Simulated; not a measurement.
# LiCa, HSE06: a self-consistent calculation at fixed positions

Program: an electronic-structure code (development build), plane waves with its own PAW datasets. The cell is a known structure type with other elements put in, at an estimated volume. It was generated, and needn't be a real material.

## Input

Lengths are in Å, energies in eV and positions fractional. Keys for the starting density, mixing and convergence are left out.

```yaml
crystal:
  lattice:
    - [3.415762, 0.0, 0.0]
    - [0.0, 3.415762, 0.0]
    - [0.0, 0.0, 3.415762]
  atoms:
    - { symbol: Li, position: [0.0, 0.0, 0.0] }
    - { symbol: Ca, position: [0.5, 0.5, 0.5] }
kpoints:
  mp_grid: { grid: [3, 3, 3], shift: [0, 0, 0] }
magnetization:
  spin_polarized: false
scf:
  occupations: { method: fermi_dirac, width: 0.0164 }
hamiltonian:
  pseudopotentials: { kind: paw }
  xc: hse06
basis:
  ecutwfc: 420
```

## Result

The hybrid ran on the mesh above. Its free energy and density were then corrected to a 5×5×5 mesh, by adding the change that a PBE run showed between the two meshes.

- Free energy: -2021.4053 eV per cell, -1010.7027 eV per atom (its zero depends on the PAW datasets)
- Valence electrons: 13
- k-points at the start of the run: 4
- Spin: not polarised

Electrons near each atom are the smooth valence density's integral over a sphere (radii in Å: Li 1.40, Ca 1.40). The spheres may overlap, only waves up to 11 Å⁻¹ are summed, and the values aren't ionic charges.

| Atom | Electrons |
|---|---|
| Li 1 | 2.89 |
| Ca 2 | 8.53 |

Long-wave Fourier components of the smooth valence density, as its integral over the cell times exp(-iG·r), in electrons:

| h k l | d, Å | Re | Im |
|---|---|---|---|
| 0 0 1 | 3.416 | -4.12 | 0.00 |
| 0 1 0 | 3.416 | -4.12 | 0.00 |
| 1 0 0 | 3.416 | -4.12 | 0.00 |
| 0 1 1 | 2.415 | 6.18 | 0.00 |
| 0 1 -1 | 2.415 | 6.18 | 0.00 |
| 1 0 1 | 2.415 | 6.18 | 0.00 |
| 1 0 -1 | 2.415 | 6.18 | 0.00 |
| 1 1 0 | 2.415 | 6.18 | 0.00 |
| 1 -1 0 | 2.415 | 6.18 | 0.00 |
| 1 1 1 | 1.972 | -2.13 | 0.00 |
| 1 1 -1 | 1.972 | -2.13 | 0.00 |
| 1 -1 1 | 1.972 | -2.13 | 0.00 |
| 1 -1 -1 | 1.972 | -2.13 | 0.00 |
| 0 0 2 | 1.708 | 4.08 | 0.00 |

A later search on this cell and these settings reached a state 16 meV per atom lower, so the state above isn't the ground state.
